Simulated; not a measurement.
# O8Cl4Ni2, PBE: a self-consistent calculation at fixed positions

Program: an electronic-structure code (development build), plane waves with its own PAW datasets. The cell is a known structure type with other elements put in, at an estimated volume. It was generated, and needn't be a real material.

## Input

Lengths are in Å, energies in eV and positions fractional. Keys for the starting density, mixing and convergence are left out.

```yaml
crystal:
  lattice:
    - [5.513811, 3.293558, 0.0]
    - [5.513811, -3.293558, 0.0]
    - [1.658479, 0.0, -5.01478]
  atoms:
    - { symbol: O, position: [0.49453, 0.79275, 0.0195] }
    - { symbol: O, position: [0.20725, 0.50547, 0.4805] }
    - { symbol: O, position: [0.50547, 0.20725, 0.9805] }
    - { symbol: O, position: [0.79275, 0.49453, 0.5195] }
    - { symbol: Cl, position: [0.92276, 0.70736, 0.3717] }
    - { symbol: Cl, position: [0.29264, 0.07724, 0.1283] }
    - { symbol: Cl, position: [0.07724, 0.29264, 0.6283] }
    - { symbol: Cl, position: [0.70736, 0.92276, 0.8717] }
    - { symbol: Ni, position: [0.34699, 0.65301, 0.75] }
    - { symbol: Ni, position: [0.65301, 0.34699, 0.25] }
    - { symbol: O, position: [0.95441, 0.77231, 0.0287] }
    - { symbol: O, position: [0.22769, 0.04559, 0.4713] }
    - { symbol: O, position: [0.04559, 0.22769, 0.9713] }
    - { symbol: O, position: [0.77231, 0.95441, 0.5287] }
kpoints:
  mp_grid: { grid: [3, 3, 4], shift: [0.5, 0.5, 0.0] }
magnetization:
  spin_polarized: false
scf:
  occupations: { method: fermi_dirac }
  lower_state_search: "off"
hamiltonian:
  pseudopotentials: { kind: paw }
  xc: pbe
basis:
  ecutwfc: 420
```

## Result

- Free energy: -20493.0834 eV per cell, -1463.7917 eV per atom (its zero depends on the PAW datasets)
- Energy extrapolated to zero smearing: -20492.8862 eV per cell
- Valence electrons: 112
- k-points at the start of the run: 14
- Spin: not polarised

Electrons near each atom are the smooth valence density's integral over a sphere (radii in Å: O 0.95, Cl 1.28, Ni 1.38). The spheres may overlap, only waves up to 11 Å⁻¹ are summed, and the values aren't ionic charges.

| Atom | Electrons |
|---|---|
| O 1 | 5.59 |
| O 2 | 5.59 |
| O 3 | 5.59 |
| O 4 | 5.59 |
| Cl 5 | 7.18 |
| Cl 6 | 7.18 |
| Cl 7 | 7.18 |
| Cl 8 | 7.18 |
| Ni 9 | 16.85 |
| Ni 10 | 16.85 |
| O 11 | 5.71 |
| O 12 | 5.71 |
| O 13 | 5.71 |
| O 14 | 5.71 |

Long-wave Fourier components of the smooth valence density, as its integral over the cell times exp(-iG·r), in electrons:

| h k l | d, Å | Re | Im |
|---|---|---|---|
| 0 1 0 | 5.575 | -7.97 | 0.00 |
| 1 0 0 | 5.575 | -7.97 | 0.00 |
| 1 1 0 | 5.235 | 9.73 | 0.00 |
| 0 1 1 | 4.083 | -7.43 | 0.00 |
| 1 0 1 | 4.083 | 7.43 | 0.00 |
| 0 1 -1 | 3.453 | 28.7 | 0.00 |
| 1 0 -1 | 3.453 | -28.7 | 0.00 |
| 1 -1 0 | 3.294 | -4.40 | 0.00 |
| 1 2 0 | 3.084 | -28.5 | 0.00 |
| 2 1 0 | 3.084 | -28.5 | 0.00 |
| 1 2 1 | 3.029 | -31.8 | 0.00 |
| 2 1 1 | 3.029 | 31.8 | 0.00 |
| 0 2 0 | 2.788 | -10.6 | 0.00 |
| 2 0 0 | 2.788 | -10.6 | 0.00 |

This state isn't known to be the ground state.
